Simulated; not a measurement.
# H4Y2, a composed functional: a self-consistent calculation at fixed positions

Program: an electronic-structure code (development build), plane waves with its own PAW datasets. The cell is strained, with displaced atoms. It was generated, and needn't be a real material.

## Input

Lengths are in Å, energies in eV and positions fractional. Keys for the starting density, mixing and convergence are left out.

```yaml
crystal:
  lattice:
    - [-2.559318, 5.267378, 2.593753]
    - [2.635764, 0.020722, 2.628754]
    - [2.647791, 2.673578, 0.008696]
  atoms:
    - { symbol: H, position: [0.115928, 0.360354, 0.23717] }
    - { symbol: H, position: [0.599901, 0.870006, 0.228933] }
    - { symbol: H, position: [0.365798, 0.125794, 0.780453] }
    - { symbol: H, position: [0.870953, 0.630997, 0.775683] }
    - { symbol: "Y", position: [0.982319, 0.018563, 0.991211] }
    - { symbol: "Y", position: [0.52148, 0.487189, 0.971314] }
kpoints:
  mp_grid: { grid: [3, 6, 6], shift: [0.5, 0.5, 0.5] }
magnetization:
  spin_polarized: false
scf:
  occupations: { method: fermi_dirac }
  lower_state_search: "off"
hamiltonian:
  pseudopotentials: { kind: paw }
  xc: { exchange: { rpbe: 0.53, slater: 0.47 }, correlation: pbe }
basis:
  ecutwfc: 420
```

## Result

- Free energy: -7632.6258 eV per cell, -1272.1043 eV per atom (its zero depends on the PAW datasets)
- Energy extrapolated to zero smearing: -7632.6041 eV per cell
- Valence electrons: 26
- k-points at the start of the run: 54
- Spin: not polarised

Electrons near each atom are the smooth valence density's integral over a sphere (radii in Å: H 0.66, Y 1.40). The spheres may overlap, only waves up to 11 Å⁻¹ are summed, and the values aren't ionic charges.

| Atom | Electrons |
|---|---|
| H 1 | 0.64 |
| H 2 | 0.68 |
| H 3 | 0.64 |
| H 4 | 0.68 |
| Y 5 | 8.88 |
| Y 6 | 8.91 |

Long-wave Fourier components of the smooth valence density, as the integral over the cell of the density times exp(-iG·r), in electrons:

| h k l | d, Å | Re | Im |
|---|---|---|---|
| 1 0 0 | 6.005 | -0.01 | 2.10 |
| 1 0 1 | 3.204 | -0.17 | 0.71 |
| 0 1 1 | 3.189 | 0.17 | -1.76 |
| 0 1 0 | 3.165 | 0.03 | -1.16 |
| 1 1 1 | 3.061 | 9.92 | 0.89 |
| 0 0 1 | 3.048 | 10.9 | 1.23 |
| 1 -1 0 | 3.030 | 10.3 | 0.06 |
| 2 0 0 | 3.003 | 10.2 | -0.20 |
| 2 0 1 | 2.648 | 6.31 | 0.54 |
| 1 -1 -1 | 2.622 | 5.97 | -1.20 |
| 1 1 0 | 2.615 | 6.32 | -0.52 |
| 2 1 1 | 2.422 | 0.03 | 0.59 |
| 1 0 -1 | 2.402 | 0.18 | 1.37 |
| 2 -1 0 | 2.401 | 0.13 | 2.49 |

This state isn't known to be the ground state.
